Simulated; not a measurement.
# Ni2H, a composed functional: a self-consistent calculation at fixed positions

Program: an electronic-structure code (development build), plane waves with its own PAW datasets. The cell is strained, with displaced atoms. It was generated, and needn't be a real material.

## Input

Lengths are in Å, energies in eV and positions fractional. Keys for the starting density, mixing and convergence are left out.

```yaml
crystal:
  lattice:
    - [2.637167, -0.007861, -0.035199]
    - [-1.325391, 2.333054, 0.003154]
    - [-0.057297, -0.027153, 4.29305]
  atoms:
    - { symbol: Ni, position: [0.610833, 0.314517, 0.793018] }
    - { symbol: Ni, position: [0.346239, 0.665639, 0.224116] }
    - { symbol: H, position: [0.99761, 0.020966, 0.010815] }
kpoints:
  mp_grid: { grid: [8, 8, 4], shift: [0.0, 0.5, 0.0] }
magnetization:
  spin_polarized: false
scf:
  occupations: { method: fermi_dirac, width: 0.0228 }
  lower_state_search: "off"
hamiltonian:
  pseudopotentials: { kind: paw }
  xc:
    exchange: { pbe: { weight: 1.0, kappa: 1.017, mu: 0.1286 } }
    correlation: lyp
basis:
  ecutwfc: 420
```

## Result

- Free energy: -11621.3743 eV per cell, -3873.7914 eV per atom (its zero depends on the PAW datasets)
- Energy extrapolated to zero smearing: -11621.3699 eV per cell
- Valence electrons: 37
- k-points at the start of the run: 128
- Spin: not polarised

Electrons near each atom are the smooth valence density's integral over a sphere (radii in Å: Ni 1.38, H 0.66). The spheres may overlap, only waves up to 11 Å⁻¹ are summed, and the values aren't ionic charges.

| Atom | Electrons |
|---|---|
| Ni 1 | 17.87 |
| Ni 2 | 17.88 |
| H 3 | 0.74 |

Long-wave Fourier components of the smooth valence density, as its integral over the cell times exp(-iG·r), in electrons:

| h k l | d, Å | Re | Im |
|---|---|---|---|
| 0 0 1 | 4.292 | 7.44 | -0.41 |
| 0 1 0 | 2.329 | -10.1 | -0.73 |
| 1 -1 0 | 2.300 | -7.78 | -0.53 |
| 1 0 0 | 2.288 | -15.0 | -2.10 |
| 0 0 2 | 2.146 | -19.5 | 2.09 |
| 0 1 -1 | 2.058 | -20.2 | -2.45 |
| 1 0 -1 | 2.044 | 12.4 | 2.33 |
| 1 -1 -1 | 2.042 | -20.5 | -2.57 |
| 0 1 1 | 2.036 | 16.8 | 0.06 |
| 1 -1 1 | 2.013 | 18.0 | 0.36 |
| 1 0 1 | 1.995 | -17.7 | -1.50 |
| 1 0 -2 | 1.589 | 15.3 | 3.75 |
| 0 1 -2 | 1.588 | 0.82 | 0.09 |
| 1 -1 -2 | 1.583 | -0.90 | -0.14 |

This state isn't known to be the ground state.
